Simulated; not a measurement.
# Eu3Ga4Ni4, a composed functional: a self-consistent calculation at fixed positions

Program: an electronic-structure code (development build), plane waves with its own PAW datasets. The cell is strained, with displaced atoms. It was generated, and needn't be a real material.

## Input

Lengths are in Å, energies in eV and positions fractional. Keys for the starting density, mixing and convergence are left out.

```yaml
crystal:
  lattice:
    - [-3.780526, 3.816419, 3.856866]
    - [3.965067, -3.746313, 3.971301]
    - [3.531575, 3.497361, -3.78676]
  atoms:
    - { symbol: Eu, position: [0.064223, 0.497722, 0.56113] }
    - { symbol: Eu, position: [0.553448, 0.02576, 0.529817] }
    - { symbol: Eu, position: [0.524599, 0.537645, 0.028618] }
    - { symbol: Ga, position: [0.623523, 0.611159, 0.625029] }
    - { symbol: Ga, position: [0.368404, 0.983382, 0.959891] }
    - { symbol: Ga, position: [0.983911, 0.97618, 0.416968] }
    - { symbol: Ga, position: [0.007396, 0.445276, 0.05447] }
    - { symbol: Ni, position: [0.232779, 0.282792, 0.248068] }
    - { symbol: Ni, position: [0.74375, 0.959947, 0.986532] }
    - { symbol: Ni, position: [0.975929, 0.012438, 0.773258] }
    - { symbol: Ni, position: [0.945342, 0.755806, 0.954713] }
kpoints:
  mp_grid: { grid: [4, 3, 4], shift: [0.0, 0.5, 0.5] }
magnetization:
  spin_polarized: false
scf:
  occupations: { method: cold, width: 0.1453 }
  lower_state_search: "off"
hamiltonian:
  pseudopotentials: { kind: paw }
  xc:
    exchange: { pbe: { weight: 1.0, kappa: 0.74, mu: 0.2333 } }
    correlation: lyp
basis:
  ecutwfc: 420
```

## Result

- Free energy: -64832.7720 eV per cell, -5893.8884 eV per atom (its zero depends on the PAW datasets)
- Energy extrapolated to zero smearing: -64832.7785 eV per cell
- Valence electrons: 175
- k-points at the start of the run: 24
- Spin: not polarised

Electrons near each atom are the smooth valence density's integral over a sphere (radii in Å: Eu 1.40, Ga 1.40, Ni 1.38). The spheres may overlap, only waves up to 11 Å⁻¹ are summed, and the values aren't ionic charges.

| Atom | Electrons |
|---|---|
| Eu 1 | 14.84 |
| Eu 2 | 14.78 |
| Eu 3 | 14.80 |
| Ga 4 | 12.72 |
| Ga 5 | 12.04 |
| Ga 6 | 12.24 |
| Ga 7 | 12.12 |
| Ni 8 | 17.66 |
| Ni 9 | 17.92 |
| Ni 10 | 17.98 |
| Ni 11 | 18.18 |

Long-wave Fourier components of the smooth valence density, as its integral over the cell times exp(-iG·r), in electrons:

| h k l | d, Å | Re | Im |
|---|---|---|---|
| 0 1 0 | 5.542 | 19.1 | 10.4 |
| 1 -1 0 | 5.410 | 32.4 | 14.1 |
| 1 0 0 | 5.393 | 25.8 | 9.55 |
| 0 1 -1 | 5.281 | 26.8 | 0.37 |
| 1 0 -1 | 5.276 | 26.6 | 3.02 |
| 0 0 1 | 5.055 | 25.6 | 12.3 |
| 1 1 -1 | 3.910 | -1.84 | -9.42 |
| 1 -1 -1 | 3.739 | 5.08 | -2.74 |
| 1 -1 1 | 3.650 | 15.3 | -8.00 |
| 0 2 -1 | 3.200 | -18.8 | -6.71 |
| 1 -2 0 | 3.177 | -9.91 | -3.00 |
| 1 1 0 | 3.167 | -21.8 | 16.8 |
| 2 0 -1 | 3.139 | -5.34 | 7.69 |
| 1 -2 1 | 3.099 | -4.00 | 8.83 |

This state isn't known to be the ground state.
